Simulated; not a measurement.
# YHg2, RPBE: a self-consistent calculation at fixed positions

Program: an electronic-structure code (development build), plane waves with its own PAW datasets. The cell is a slab in vacuum. It was generated, and needn't be a real material.

## Input

Lengths are in Å, energies in eV and positions fractional. Keys for the starting density, mixing and convergence are left out.

```yaml
crystal:
  lattice:
    - [4.864682, 0.0, 0.0]
    - [-2.504208, 4.262198, 0.0]
    - [0.0, 0.0, 15.642704]
  atoms:
    - { symbol: "Y", position: [0.994147, 4.1e-05, 0.060516] }
    - { symbol: Hg, position: [0.337837, 0.667318, 0.175369] }
    - { symbol: Hg, position: [0.643844, 0.348199, 0.173845] }
kpoints:
  mp_grid: { grid: [4, 4, 1], shift: [0.0, 0.5, 0.0] }
magnetization:
  spin_polarized: false
scf:
  occupations: { method: fermi_dirac }
  lower_state_search: "off"
hamiltonian:
  pseudopotentials: { kind: paw }
  xc: rpbe
basis:
  ecutwfc: 420
```

## Result

- Free energy: -31510.3797 eV per cell, -10503.4599 eV per atom (its zero depends on the PAW datasets)
- Energy extrapolated to zero smearing: -31510.3065 eV per cell
- Valence electrons: 51
- k-points at the start of the run: 8
- Spin: not polarised

Electrons near each atom are the smooth valence density's integral over a sphere (radii in Å: Y 1.40, Hg 1.40). The spheres may overlap, only waves up to 11 Å⁻¹ are summed, and the values aren't ionic charges.

| Atom | Electrons |
|---|---|
| Y 1 | 8.64 |
| Hg 2 | 18.62 |
| Hg 3 | 18.62 |

Long-wave Fourier components of the smooth valence density, as its integral over the cell times exp(-iG·r), in electrons:

| h k l | d, Å | Re | Im |
|---|---|---|---|
| 0 0 1 | 15.643 | 27.7 | -38.9 |
| 0 0 2 | 7.821 | -14.8 | -36.7 |
| 0 0 3 | 5.214 | -30.2 | -2.44 |
| 0 1 0 | 4.262 | -9.79 | 0.82 |
| 1 -1 0 | 4.256 | -4.90 | -1.02 |
| 1 0 0 | 4.194 | -10.8 | -0.77 |
| 0 1 1 | 4.112 | -0.50 | 12.3 |
| 0 1 -1 | 4.112 | -2.05 | -11.8 |
| 1 -1 1 | 4.106 | 0.00 | 7.30 |
| 1 -1 -1 | 4.106 | 1.91 | -8.23 |
| 1 0 1 | 4.051 | -2.62 | 12.8 |
| 1 0 -1 | 4.051 | -0.92 | -13.0 |
| 0 0 4 | 3.911 | -9.38 | 21.6 |
| 0 1 2 | 3.743 | 14.1 | 7.64 |

This state isn't known to be the ground state.
